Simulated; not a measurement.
# Cs2Ag6Se4, a composed functional: a self-consistent calculation at fixed positions

Program: an electronic-structure code (development build), plane waves with its own PAW datasets. The cell is a known structure type with other elements put in, at an estimated volume, with no exact symmetry. It was generated, and needn't be a real material.

## Input

Lengths are in Å, energies in eV and positions fractional. Keys for the starting density, mixing and convergence are left out.

```yaml
crystal:
  lattice:
    - [0.06599096, 4.44586901, 0.08843169]
    - [8.56211303, -2.09854529, -0.1265752]
    - [3.67365491, -0.11525347, -8.25703155]
  atoms:
    - { symbol: Cs, position: [0.13729, 0.276757, 0.954716] }
    - { symbol: Cs, position: [0.871387, 0.723246, 0.055951] }
    - { symbol: Ag, position: [0.581631, 0.185852, 0.36616] }
    - { symbol: Ag, position: [0.437804, 0.825289, 0.635301] }
    - { symbol: Se, position: [0.541659, 0.047553, 0.760847] }
    - { symbol: Se, position: [0.485962, 0.951032, 0.246574] }
    - { symbol: Ag, position: [0.049064, 0.122931, 0.586366] }
    - { symbol: Ag, position: [0.961831, 0.884559, 0.402527] }
    - { symbol: Se, position: [0.230717, 0.395846, 0.301129] }
    - { symbol: Se, position: [0.814676, 0.609371, 0.672481] }
    - { symbol: Ag, position: [0.700724, 0.390784, 0.551974] }
    - { symbol: Ag, position: [0.309586, 0.628493, 0.438406] }
kpoints:
  mp_grid: { grid: [4, 3, 3], shift: [0.5, 0.5, 0.5] }
magnetization:
  spin_polarized: false
scf:
  occupations: { method: fermi_dirac, width: 0.0304 }
  lower_state_search: "off"
hamiltonian:
  pseudopotentials: { kind: paw }
  xc: { exchange: { pbe: 0.6, b88: 0.4 }, correlation: lda }
basis:
  ecutwfc: 420
```

## Result

- Free energy: -79445.4871 eV per cell, -6620.4573 eV per atom (its zero depends on the PAW datasets)
- Energy extrapolated to zero smearing: -79445.4871 eV per cell
- Valence electrons: 196
- k-points at the start of the run: 18
- Spin: not polarised

Electrons near each atom are the smooth valence density's integral over a sphere (radii in Å: Cs 1.40, Ag 1.40, Se 1.40). The spheres may overlap, only waves up to 11 Å⁻¹ are summed, and the values aren't ionic charges.

| Atom | Electrons |
|---|---|
| Cs 1 | 6.73 |
| Cs 2 | 6.72 |
| Ag 3 | 18.10 |
| Ag 4 | 18.06 |
| Se 5 | 15.10 |
| Se 6 | 15.17 |
| Ag 7 | 18.12 |
| Ag 8 | 18.19 |
| Se 9 | 15.06 |
| Se 10 | 15.09 |
| Ag 11 | 18.08 |
| Ag 12 | 18.08 |

Long-wave Fourier components of the smooth valence density, as the integral over the cell of the density times exp(-iG·r), in electrons:

| h k l | d, Å | Re | Im |
|---|---|---|---|
| 0 0 1 | 8.216 | -83.3 | -3.45 |
| 0 1 0 | 7.814 | 17.7 | 0.95 |
| 0 1 1 | 7.406 | -5.18 | -0.53 |
| 0 1 -1 | 4.759 | 7.32 | -2.60 |
| 0 1 2 | 4.485 | -8.65 | 3.02 |
| 1 0 0 | 4.322 | -20.6 | 2.09 |
| 0 2 1 | 4.287 | 24.3 | 2.51 |
| 1 -1 0 | 4.225 | -18.0 | 0.91 |
| 0 0 2 | 4.108 | -4.40 | 0.00 |
| 1 -1 -1 | 4.012 | -5.48 | 5.70 |
| 1 0 1 | 3.950 | -15.3 | -0.18 |
| 0 2 0 | 3.907 | 3.60 | 0.94 |
| 1 0 -1 | 3.711 | 24.4 | -4.22 |
| 0 2 2 | 3.703 | -28.9 | -5.29 |

This state isn't known to be the ground state.
